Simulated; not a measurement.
# Ba4Sb4Zn2, PBE with spin-orbit coupling: a self-consistent calculation at fixed positions

Program: an electronic-structure code (development build), plane waves with its own PAW datasets. The cell is strained, with displaced atoms. It was generated, and needn't be a real material.

## Input

Lengths are in Å, energies in eV and positions fractional. Keys for the starting density, mixing and convergence are left out.

```yaml
crystal:
  lattice:
    - [-0.05505, -0.022957, 7.132776]
    - [7.116093, -3.641973, 3.522354]
    - [7.168852, 3.637472, -3.634144]
  atoms:
    - { symbol: Ba, position: [0.315156, 0.042728, 0.674644] }
    - { symbol: Ba, position: [0.710597, 0.939402, 0.320098] }
    - { symbol: Ba, position: [0.195562, 0.665286, 0.045573] }
    - { symbol: Ba, position: [0.792039, 0.343841, 0.922984] }
    - { symbol: Sb, position: [0.263898, 0.828332, 0.393687] }
    - { symbol: Sb, position: [0.718741, 0.177116, 0.62286] }
    - { symbol: Sb, position: [0.205288, 0.406158, 0.80778] }
    - { symbol: Sb, position: [0.786744, 0.614261, 0.180719] }
    - { symbol: Zn, position: [0.274479, 0.486089, 0.502414] }
    - { symbol: Zn, position: [0.727878, 0.52312, 0.498448] }
kpoints:
  mp_grid: { grid: [4, 3, 3], shift: [0.5, 0.5, 0.5] }
magnetization:
  noncollinear: true
  spin_orbit: true
scf:
  occupations: { method: fermi_dirac }
hamiltonian:
  pseudopotentials: { kind: paw_fr }
  xc: pbe
basis:
  ecutwfc: 420
```

## Result

- Free energy: -56411.5841 eV per cell, -5641.1584 eV per atom (its zero depends on the PAW datasets)
- Energy extrapolated to zero smearing: -56411.5747 eV per cell
- Valence electrons: 124
- k-points at the start of the run: 18
- Spin: spinor wavefunctions, with every site's spin moment under 0.01 μB

Electrons near each atom are the smooth valence density's integral over a sphere (radii in Å: Ba 1.40, Sb 1.40, Zn 1.40). The spheres may overlap, only waves up to 11 Å⁻¹ are summed, and the values aren't ionic charges.

| Atom | Electrons |
|---|---|
| Ba 1 | 7.34 |
| Ba 2 | 7.35 |
| Ba 3 | 7.33 |
| Ba 4 | 7.36 |
| Sb 5 | 13.17 |
| Sb 6 | 13.20 |
| Sb 7 | 13.16 |
| Sb 8 | 13.15 |
| Zn 9 | 11.22 |
| Zn 10 | 11.13 |

Long-wave Fourier components of the smooth valence density, as its integral over the cell times exp(-iG·r), in electrons:

| h k l | d, Å | Re | Im |
|---|---|---|---|
| 0 1 1 | 7.142 | 30.7 | -1.72 |
| 0 1 0 | 6.471 | -24.3 | 2.81 |
| 0 0 1 | 6.468 | -24.2 | 2.74 |
| 1 0 -1 | 6.421 | 0.83 | 2.84 |
| 1 1 0 | 6.341 | 1.97 | 1.93 |
| 1 1 -1 | 5.103 | -1.36 | -1.13 |
| 1 0 0 | 5.070 | -0.58 | 0.52 |
| 1 0 -2 | 4.173 | -24.5 | -5.31 |
| 1 -1 -1 | 4.157 | 18.0 | 5.48 |
| 1 2 0 | 4.131 | 24.3 | -2.08 |
| 1 1 1 | 4.112 | -22.6 | 1.35 |
| 1 -1 -2 | 3.989 | 2.60 | -1.67 |
| 0 2 1 | 3.982 | -20.0 | 0.84 |
| 0 1 2 | 3.979 | -21.4 | 2.63 |

This state isn't known to be the ground state.
